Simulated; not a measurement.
# Sb4Ti2, a composed functional: a self-consistent calculation at fixed positions

Program: an electronic-structure code (development build), plane waves with its own PAW datasets. The cell matches entry 8100156 of the Crystallography Open Database, at 1.018 times its volume per atom.

## Input

Lengths are in Å, energies in eV and positions fractional. Keys for the starting density, mixing and convergence are left out.

```yaml
crystal:
  lattice:
    - [-3.34569774, 3.34569774, 2.92039462]
    - [3.34569774, -3.34569774, 2.92039462]
    - [3.34569774, 3.34569774, -2.92039462]
  atoms:
    - { symbol: Sb, position: [0.65159, 0.15159, 0.80318] }
    - { symbol: Sb, position: [0.15159, 0.34841, 0.5] }
    - { symbol: Sb, position: [0.34841, 0.84841, 0.19682] }
    - { symbol: Sb, position: [0.84841, 0.65159, 0.5] }
    - { symbol: Ti, position: [0.25, 0.25, 0.0] }
    - { symbol: Ti, position: [0.75, 0.75, 0.0] }
kpoints:
  mp_grid: { grid: [4, 4, 4], shift: [0.5, 0.5, 0.5] }
magnetization:
  spin_polarized: false
scf:
  occupations: { method: methfessel_paxton, width: 0.2357 }
hamiltonian:
  pseudopotentials: { kind: paw }
  xc:
    exchange: { pbe: { weight: 1.0, kappa: 0.62, mu: 0.1953 } }
    correlation: pbe
basis:
  ecutwfc: 420
```

## Result

- Free energy: -30821.4241 eV per cell, -5136.9040 eV per atom (its zero depends on the PAW datasets)
- Energy extrapolated to zero smearing: -30821.4286 eV per cell
- Valence electrons: 84
- k-points at the start of the run: 11
- Spin: not polarised

Electrons near each atom are the smooth valence density's integral over a sphere (radii in Å: Sb 1.40, Ti 1.40). The spheres may overlap, only waves up to 11 Å⁻¹ are summed, and the values aren't ionic charges.

| Atom | Electrons |
|---|---|
| Sb 1 | 13.16 |
| Sb 2 | 13.16 |
| Sb 3 | 13.16 |
| Sb 4 | 13.16 |
| Ti 5 | 10.88 |
| Ti 6 | 10.88 |

Long-wave Fourier components of the smooth valence density, as its integral over the cell times exp(-iG·r), in electrons:

| h k l | d, Å | Re | Im |
|---|---|---|---|
| 0 0 1 | 4.731 | 3.33 | 0.00 |
| 1 -1 0 | 4.731 | 3.33 | 0.00 |
| 1 -1 1 | 3.346 | 3.20 | 0.00 |
| 1 -1 -1 | 3.346 | 3.20 | 0.00 |
| 1 1 -1 | 2.920 | 20.5 | 0.00 |
| 0 1 -2 | 2.663 | -24.6 | 0.00 |
| 1 0 1 | 2.663 | -24.6 | 0.00 |
| 1 0 -2 | 2.663 | 24.6 | 0.00 |
| 0 1 1 | 2.663 | 24.6 | 0.00 |
| 1 -2 0 | 2.663 | -24.6 | 0.00 |
| 1 -2 1 | 2.663 | 24.6 | 0.00 |
| 2 -1 0 | 2.663 | 24.6 | 0.00 |
| 2 -1 -1 | 2.663 | -24.6 | 0.00 |
| 1 1 0 | 2.485 | -22.2 | 0.00 |

This state isn't known to be the ground state.
